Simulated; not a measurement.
# Rb3Cl6V, a composed functional: a self-consistent calculation at fixed positions

Program: an electronic-structure code (development build), plane waves with its own PAW datasets. The cell is a known structure type with other elements put in, then strained and with its atoms displaced. It was generated, and needn't be a real material.

## Input

Lengths are in Å, energies in eV and positions fractional. Keys for the starting density, mixing and convergence are left out.

```yaml
crystal:
  lattice:
    - [0.078051, 5.066631, 5.138858]
    - [5.121154, -0.002512, 5.21942]
    - [5.066213, 5.092253, 0.052429]
  atoms:
    - { symbol: Rb, position: [0.27258, 0.242755, 0.236956] }
    - { symbol: Rb, position: [0.745844, 0.746134, 0.750671] }
    - { symbol: Rb, position: [0.492337, 0.499932, 0.504132] }
    - { symbol: Cl, position: [0.774045, 0.208404, 0.237676] }
    - { symbol: Cl, position: [0.216611, 0.774728, 0.230767] }
    - { symbol: Cl, position: [0.204762, 0.772311, 0.796765] }
    - { symbol: Cl, position: [0.786089, 0.217185, 0.782917] }
    - { symbol: Cl, position: [0.213959, 0.236341, 0.756132] }
    - { symbol: Cl, position: [0.77919, 0.77824, 0.221552] }
    - { symbol: V, position: [0.014582, 0.007538, 0.96582] }
kpoints:
  mp_grid: { grid: [3, 3, 3], shift: [0.0, 0.0, 0.0] }
magnetization:
  spin_polarized: false
scf:
  occupations: { method: tetrahedron }
  lower_state_search: "off"
hamiltonian:
  pseudopotentials: { kind: paw }
  xc: { exchange: r2scan, correlation: pbe }
basis:
  ecutwfc: 500
```

## Result

- Free energy: -19268.6700 eV per cell, -1926.8670 eV per atom (its zero depends on the PAW datasets)
- Valence electrons: 82
- k-points at the start of the run: 14
- Spin: not polarised

Electrons near each atom are the smooth valence density's integral over a sphere (radii in Å: Rb 1.40, Cl 1.28, V 1.40). The spheres may overlap, only waves up to 11 Å⁻¹ are summed, and the values aren't ionic charges.

| Atom | Electrons |
|---|---|
| Rb 1 | 7.45 |
| Rb 2 | 7.45 |
| Rb 3 | 7.61 |
| Cl 4 | 6.32 |
| Cl 5 | 6.33 |
| Cl 6 | 6.45 |
| Cl 7 | 6.43 |
| Cl 8 | 6.37 |
| Cl 9 | 6.32 |
| V 10 | 12.89 |

Long-wave Fourier components of the smooth valence density, as its integral over the cell times exp(-iG·r), in electrons:

| h k l | d, Å | Re | Im |
|---|---|---|---|
| 0 1 0 | 5.936 | 10.3 | -0.36 |
| 1 1 1 | 5.933 | 11.6 | 0.70 |
| 0 0 1 | 5.852 | 9.86 | 2.16 |
| 1 0 0 | 5.813 | 10.4 | -1.01 |
| 1 1 0 | 5.152 | 16.0 | 1.01 |
| 1 0 1 | 5.081 | 16.1 | 2.81 |
| 0 1 1 | 5.053 | 16.2 | 1.23 |
| 1 2 1 | 3.655 | 17.0 | 0.24 |
| 0 1 -1 | 3.627 | 16.2 | -0.42 |
| 2 1 1 | 3.607 | 17.1 | 0.28 |
| 1 1 2 | 3.591 | 16.3 | 5.52 |
| 1 -1 0 | 3.575 | 16.9 | -0.28 |
| 1 0 -1 | 3.561 | 16.2 | -4.08 |
| 1 2 0 | 3.123 | 3.53 | -1.27 |

This state isn't known to be the ground state.
